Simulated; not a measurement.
# Ta6I2, PBE with spin-orbit coupling: a self-consistent calculation at fixed positions

Program: an electronic-structure code (development build), plane waves with its own PAW datasets. The cell is a known structure type with other elements put in, then strained and with its atoms displaced. It was generated, and needn't be a real material.

## Input

Lengths are in Å, energies in eV and positions fractional. Keys for the starting density, mixing and convergence are left out.

```yaml
crystal:
  lattice:
    - [5.638823, -0.038287, -0.03014]
    - [-0.038287, 5.651242, -0.001814]
    - [-0.03014, -0.001814, 5.516284]
  atoms:
    - { symbol: Ta, position: [0.252537, 0.994379, 0.517638] }
    - { symbol: Ta, position: [0.507581, 0.753476, 0.991289] }
    - { symbol: Ta, position: [0.750306, 0.982185, 0.501941] }
    - { symbol: Ta, position: [0.503884, 0.248061, 0.001528] }
    - { symbol: Ta, position: [0.984509, 0.484274, 0.76576] }
    - { symbol: Ta, position: [0.982104, 0.511649, 0.258954] }
    - { symbol: I, position: [0.997285, 0.004478, 0.991118] }
    - { symbol: I, position: [0.513792, 0.501546, 0.506228] }
kpoints:
  mp_grid: { grid: [3, 3, 3], shift: [0.0, 0.5, 0.5] }
magnetization:
  noncollinear: true
  spin_orbit: true
scf:
  occupations: { method: fermi_dirac, width: 0.023 }
hamiltonian:
  pseudopotentials: { kind: paw_fr }
  xc: pbe
basis:
  ecutwfc: 420
```

## Result

- Free energy: -74754.0908 eV per cell, -9344.2614 eV per atom (its zero depends on the PAW datasets)
- Energy extrapolated to zero smearing: -74754.0823 eV per cell
- Valence electrons: 112
- k-points at the start of the run: 14
- Spin: spinor wavefunctions, with every site's spin moment under 0.01 μB

Electrons near each atom are the smooth valence density's integral over a sphere (radii in Å: Ta 1.40, I 1.40). The spheres may overlap, only waves up to 11 Å⁻¹ are summed, and the values aren't ionic charges.

| Atom | Electrons |
|---|---|
| Ta 1 | 10.99 |
| Ta 2 | 11.02 |
| Ta 3 | 11.04 |
| Ta 4 | 11.01 |
| Ta 5 | 11.07 |
| Ta 6 | 11.04 |
| I 7 | 15.10 |
| I 8 | 15.10 |

Long-wave Fourier components of the smooth valence density, as its integral over the cell times exp(-iG·r), in electrons:

| h k l | d, Å | Re | Im |
|---|---|---|---|
| 0 1 0 | 5.651 | 0.35 | 1.02 |
| 1 0 0 | 5.638 | -0.19 | 4.46 |
| 0 0 1 | 5.516 | 0.50 | 3.06 |
| 1 -1 0 | 4.019 | 7.70 | -2.03 |
| 1 1 0 | 3.965 | 5.98 | -3.36 |
| 1 0 -1 | 3.964 | 6.69 | -0.03 |
| 0 1 -1 | 3.949 | 6.27 | -3.17 |
| 0 1 1 | 3.946 | 8.05 | -0.56 |
| 1 0 1 | 3.922 | 8.51 | -0.47 |
| 1 -1 -1 | 3.259 | 0.24 | 0.47 |
| 1 -1 1 | 3.237 | -1.93 | 2.24 |
| 1 1 -1 | 3.232 | -2.34 | -0.35 |
| 1 1 1 | 3.207 | 2.27 | 1.92 |
| 0 2 0 | 2.825 | 31.0 | 1.51 |

This state isn't known to be the ground state.
